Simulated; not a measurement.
# Br2Zn, PBE0: a self-consistent calculation at fixed positions

Program: an electronic-structure code (development build), plane waves with its own PAW datasets. The system is an isolated atom, molecule or cluster in a periodic box.

## Input

Lengths are in Å, energies in eV and positions fractional. Keys for the starting density, mixing and convergence are left out.

```yaml
crystal:
  lattice:
    - [11.091175, 0.0, 0.0]
    - [0.0, 9.597628, 0.0]
    - [0.0, 0.0, 10.426404]
  atoms:
    - { symbol: Br, position: [0.6379283, 0.533107881, 0.61484319] }
    - { symbol: Zn, position: [0.433186589, 0.581584044, 0.547747753] }
    - { symbol: Br, position: [0.3620717, 0.418415956, 0.38515681] }
kpoints:
  mp_grid: { grid: [1, 1, 1], shift: [0, 0, 0] }
magnetization:
  spin_polarized: false
scf:
  occupations: { method: fermi_dirac }
hamiltonian:
  pseudopotentials: { kind: paw }
  xc: pbe0
basis:
  ecutwfc: 420
```

## Result

- Free energy: -8889.7099 eV per cell, -2963.2366 eV per atom (its zero depends on the PAW datasets)
- Valence electrons: 26
- k-points at the start of the run: 1
- Spin: not polarised

Electrons near each atom are the smooth valence density's integral over a sphere (radii in Å: Br 1.40, Zn 1.40). The spheres may overlap, only waves up to 11 Å⁻¹ are summed, and the values aren't ionic charges.

| Atom | Electrons |
|---|---|
| Br 1 | 6.01 |
| Zn 2 | 10.86 |
| Br 3 | 6.00 |

Long-wave Fourier components of the smooth valence density, as its integral over the cell times exp(-iG·r), in electrons:

| h k l | d, Å | Re | Im |
|---|---|---|---|
| 1 0 0 | 11.091 | -19.0 | -4.47 |
| 0 0 1 | 10.426 | -20.7 | 3.24 |
| 0 1 0 | 9.598 | -21.9 | 3.50 |
| 1 0 1 | 7.597 | 10.5 | 1.25 |
| 1 0 -1 | 7.597 | 20.6 | 7.13 |
| 1 1 0 | 7.258 | 14.8 | -0.29 |
| 1 -1 0 | 7.258 | 17.3 | 6.97 |
| 0 1 1 | 7.061 | 13.2 | -6.74 |
| 0 1 -1 | 7.061 | 21.8 | -0.51 |
| 1 1 1 | 5.957 | -5.47 | 4.41 |
| 1 1 -1 | 5.957 | -20.1 | -3.66 |
| 1 -1 1 | 5.957 | -12.3 | -5.44 |
| 1 -1 -1 | 5.957 | -14.7 | -8.24 |
| 2 0 0 | 5.546 | 5.22 | 7.42 |

This state isn't known to be the ground state.
